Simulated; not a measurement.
# O9P3KNi, PBE: a self-consistent calculation at fixed positions

Program: an electronic-structure code (development build), plane waves with its own PAW datasets. The cell is disordered. It was generated, and needn't be a real material.

## Input

Lengths are in Å, energies in eV and positions fractional. Keys for the starting density, mixing and convergence are left out.

```yaml
crystal:
  lattice:
    - [5.251592, -0.17182, -0.502665]
    - [1.21565, 7.392984, 0.279751]
    - [-0.005222, 0.689218, 5.961771]
  atoms:
    - { symbol: O, position: [0.333588, 0.852216, 0.623084] }
    - { symbol: O, position: [0.065009, 0.961367, 0.830226] }
    - { symbol: O, position: [0.551226, 0.044452, 0.307916] }
    - { symbol: P, position: [0.28825, 0.659044, 0.966357] }
    - { symbol: P, position: [0.294987, 0.174425, 0.631888] }
    - { symbol: P, position: [0.505508, 0.456503, 0.372872] }
    - { symbol: O, position: [0.97174, 0.849809, 0.388465] }
    - { symbol: O, position: [0.616889, 0.0636, 0.921861] }
    - { symbol: O, position: [0.465187, 0.42237, 0.773294] }
    - { symbol: K, position: [0.010116, 0.279666, 0.105106] }
    - { symbol: O, position: [0.325529, 0.840658, 0.25876] }
    - { symbol: O, position: [0.811704, 0.794174, 0.722988] }
    - { symbol: O, position: [0.823138, 0.200926, 0.60771] }
    - { symbol: Ni, position: [0.994168, 0.523054, 0.560895] }
kpoints:
  mp_grid: { grid: [4, 3, 3], shift: [0.0, 0.5, 0.0] }
magnetization:
  spin_polarized: false
scf:
  occupations: { method: fermi_dirac }
  lower_state_search: "off"
hamiltonian:
  pseudopotentials: { kind: paw }
  xc: pbe
basis:
  ecutwfc: 420
```

## Result

- Free energy: -14712.8329 eV per cell, -1050.9166 eV per atom (its zero depends on the PAW datasets)
- Energy extrapolated to zero smearing: -14712.5605 eV per cell
- Valence electrons: 96
- k-points at the start of the run: 19
- Spin: not polarised

Electrons near each atom are the smooth valence density's integral over a sphere (radii in Å: O 0.95, P 1.39, K 1.40, Ni 1.38). The spheres may overlap, only waves up to 11 Å⁻¹ are summed, and the values aren't ionic charges.

| Atom | Electrons |
|---|---|
| O 1 | 5.17 |
| O 2 | 5.19 |
| O 3 | 5.13 |
| P 4 | 3.70 |
| P 5 | 3.72 |
| P 6 | 3.80 |
| O 7 | 5.12 |
| O 8 | 5.17 |
| O 9 | 5.31 |
| K 10 | 7.80 |
| O 11 | 5.16 |
| O 12 | 5.13 |
| O 13 | 5.23 |
| Ni 14 | 16.81 |

Long-wave Fourier components of the smooth valence density, as the integral over the cell of the density times exp(-iG·r), in electrons:

| h k l | d, Å | Re | Im |
|---|---|---|---|
| 0 1 0 | 7.336 | 1.94 | 2.34 |
| 0 0 1 | 5.890 | -18.2 | 13.9 |
| 1 0 0 | 5.199 | 13.0 | -2.60 |
| 0 1 1 | 5.014 | 10.5 | -11.9 |
| 1 1 0 | 4.560 | -3.74 | 4.56 |
| 0 1 -1 | 4.263 | 11.5 | -1.72 |
| 1 0 -1 | 4.154 | -7.84 | -7.56 |
| 1 -1 0 | 3.982 | -18.8 | -1.17 |
| 1 0 1 | 3.684 | -15.0 | 3.35 |
| 0 2 0 | 3.668 | 9.79 | 8.81 |
| 1 -1 -1 | 3.618 | 7.50 | 3.84 |
| 1 1 -1 | 3.611 | 16.7 | -2.24 |
| 1 1 1 | 3.600 | 4.44 | -1.98 |
| 0 2 1 | 3.373 | -6.61 | 4.16 |

This state isn't known to be the ground state. Spin polarisation was switched off, and a magnetic state may lie much lower.
